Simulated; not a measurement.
# Ba2O6NH3, r2SCAN: a self-consistent calculation at fixed positions

Program: an electronic-structure code (development build), plane waves with its own PAW datasets. The cell is a slab in vacuum. It was generated, and needn't be a real material.

## Input

Lengths are in Å, energies in eV and positions fractional. Keys for the starting density, mixing and convergence are left out.

```yaml
crystal:
  lattice:
    - [12.157124, 0.0, 0.0]
    - [0.092006, -3.830937, 0.0]
    - [0.0, 0.0, 19.16515924]
  atoms:
    - { symbol: Ba, position: [0.511909, 0.99902, 0.47762065] }
    - { symbol: Ba, position: [0.851116, 0.019483, 0.47631488] }
    - { symbol: O, position: [0.271709, 0.981613, 0.44351314] }
    - { symbol: O, position: [0.092738, 0.002565, 0.44450272] }
    - { symbol: O, position: [0.174991, 0.992511, 0.54076711] }
    - { symbol: "N", position: [0.176934, 0.005102, 0.47775378] }
    - { symbol: O, position: [0.682514, 0.527925, 0.49378734] }
    - { symbol: O, position: [0.95575, 0.524967, 0.55503726] }
    - { symbol: O, position: [0.403555, 0.503749, 0.55648686] }
    - { symbol: H, position: [0.683194, 0.519362, 0.54603714] }
    - { symbol: H, position: [0.026751, 0.523364, 0.53338954] }
    - { symbol: H, position: [0.338006, 0.521328, 0.53638086] }
kpoints:
  mp_grid: { grid: [2, 5, 1], shift: [0.5, 0.0, 0.0] }
magnetization:
  spin_polarized: false
scf:
  occupations: { method: gaussian, width: 0.1297 }
  lower_state_search: "off"
hamiltonian:
  pseudopotentials: { kind: paw }
  xc: r2scan
efield:
  axis: 3
  dipole_correction: true
basis:
  ecutwfc: 500
```

## Result

- Free energy: -15771.4026 eV per cell, -1314.2835 eV per atom (its zero depends on the PAW datasets)
- Energy extrapolated to zero smearing: -15771.4026 eV per cell
- Valence electrons: 64
- k-points at the start of the run: 5
- Spin: not polarised

Electrons near each atom are the smooth valence density's integral over a sphere (radii in Å: Ba 1.40, O 0.95, N 1.02, H 0.66). The spheres may overlap, only waves up to 11 Å⁻¹ are summed, and the values aren't ionic charges.

| Atom | Electrons |
|---|---|
| Ba 1 | 7.32 |
| Ba 2 | 7.33 |
| O 3 | 5.86 |
| O 4 | 6.11 |
| O 5 | 6.05 |
| N 6 | 6.85 |
| O 7 | 5.81 |
| O 8 | 5.77 |
| O 9 | 5.84 |
| H 10 | 0.97 |
| H 11 | 1.08 |
| H 12 | 1.29 |

Long-wave Fourier components of the smooth valence density, as its integral over the cell times exp(-iG·r), in electrons:

| h k l | d, Å | Re | Im |
|---|---|---|---|
| 0 0 1 | 19.165 | -61.0 | -1.21 |
| 1 0 0 | 12.154 | 3.91 | -7.67 |
| 1 0 1 | 10.264 | -4.05 | 6.55 |
| 1 0 -1 | 10.264 | -3.02 | 7.09 |
| 0 0 2 | 9.583 | 52.7 | 2.23 |
| 1 0 2 | 7.525 | 3.33 | -4.02 |
| 1 0 -2 | 7.525 | 1.66 | -4.89 |
| 0 0 3 | 6.388 | -40.5 | -2.92 |
| 2 0 0 | 6.077 | -1.05 | -1.60 |
| 2 0 1 | 5.793 | -1.74 | 4.48 |
| 2 0 -1 | 5.793 | 4.17 | -0.81 |
| 1 0 3 | 5.655 | -1.80 | 0.66 |
| 1 0 -3 | 5.655 | -0.16 | 1.50 |
| 2 0 2 | 5.132 | 3.68 | -7.27 |

This state isn't known to be the ground state.
